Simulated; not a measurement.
# Nb3Ge6, a composed functional: a self-consistent calculation at fixed positions

Program: an electronic-structure code (development build), plane waves with its own PAW datasets. The cell matches entry 4124629 of the Crystallography Open Database, at 1.000 times its volume per atom.

## Input

Lengths are in Å, energies in eV and positions fractional. Keys for the starting density, mixing and convergence are left out.

```yaml
crystal:
  lattice:
    - [2.482714, 4.300184, 0.0]
    - [-2.482714, 4.300184, 0.0]
    - [0.0, 0.0, 6.780218]
  atoms:
    - { symbol: Nb, position: [0.5, 0.5, 0.5] }
    - { symbol: Nb, position: [0.5, 0.0, 0.83333] }
    - { symbol: Nb, position: [0.0, 0.5, 0.16667] }
    - { symbol: Ge, position: [0.16667, 0.16667, 0.5] }
    - { symbol: Ge, position: [0.83333, 0.33334, 0.83333] }
    - { symbol: Ge, position: [0.66666, 0.16667, 0.16667] }
    - { symbol: Ge, position: [0.83333, 0.83333, 0.5] }
    - { symbol: Ge, position: [0.16667, 0.66666, 0.83333] }
    - { symbol: Ge, position: [0.33334, 0.83333, 0.16667] }
kpoints:
  mp_grid: { grid: [4, 4, 3], shift: [0.0, 0.0, 0.0] }
magnetization:
  spin_polarized: false
scf:
  occupations: { method: fermi_dirac }
  lower_state_search: "off"
hamiltonian:
  pseudopotentials: { kind: paw }
  xc: { exchange: rpw86, correlation: pbe }
basis:
  ecutwfc: 420
```

## Result

- Free energy: -39736.6450 eV per cell, -4415.1828 eV per atom (its zero depends on the PAW datasets)
- Energy extrapolated to zero smearing: -39736.5766 eV per cell
- Valence electrons: 123
- k-points at the start of the run: 8
- Spin: not polarised

Electrons near each atom are the smooth valence density's integral over a sphere (radii in Å: Nb 1.40, Ge 1.40). The spheres may overlap, only waves up to 11 Å⁻¹ are summed, and the values aren't ionic charges.

| Atom | Electrons |
|---|---|
| Nb 1 | 11.38 |
| Nb 2 | 11.38 |
| Nb 3 | 11.38 |
| Ge 4 | 13.13 |
| Ge 5 | 13.13 |
| Ge 6 | 13.13 |
| Ge 7 | 13.13 |
| Ge 8 | 13.13 |
| Ge 9 | 13.13 |

Long-wave Fourier components of the smooth valence density, as its integral over the cell times exp(-iG·r), in electrons:

| h k l | d, Å | Re | Im |
|---|---|---|---|
| 0 1 0 | 4.300 | 2.18 | 0.00 |
| 1 0 0 | 4.300 | 2.18 | 0.00 |
| 1 1 0 | 4.300 | 2.18 | 0.00 |
| 0 1 1 | 3.631 | -2.46 | -4.27 |
| 0 1 -1 | 3.631 | -2.46 | 4.27 |
| 1 0 1 | 3.631 | -2.46 | 4.27 |
| 1 0 -1 | 3.631 | -2.46 | -4.27 |
| 1 1 1 | 3.631 | 4.93 | 0.00 |
| 1 1 -1 | 3.631 | 4.93 | 0.00 |
| 0 1 2 | 2.662 | 3.16 | -5.48 |
| 0 1 -2 | 2.662 | 3.16 | 5.48 |
| 1 0 2 | 2.662 | 3.16 | 5.48 |
| 1 0 -2 | 2.662 | 3.16 | -5.48 |
| 1 1 2 | 2.662 | -6.33 | 0.00 |

This state isn't known to be the ground state.
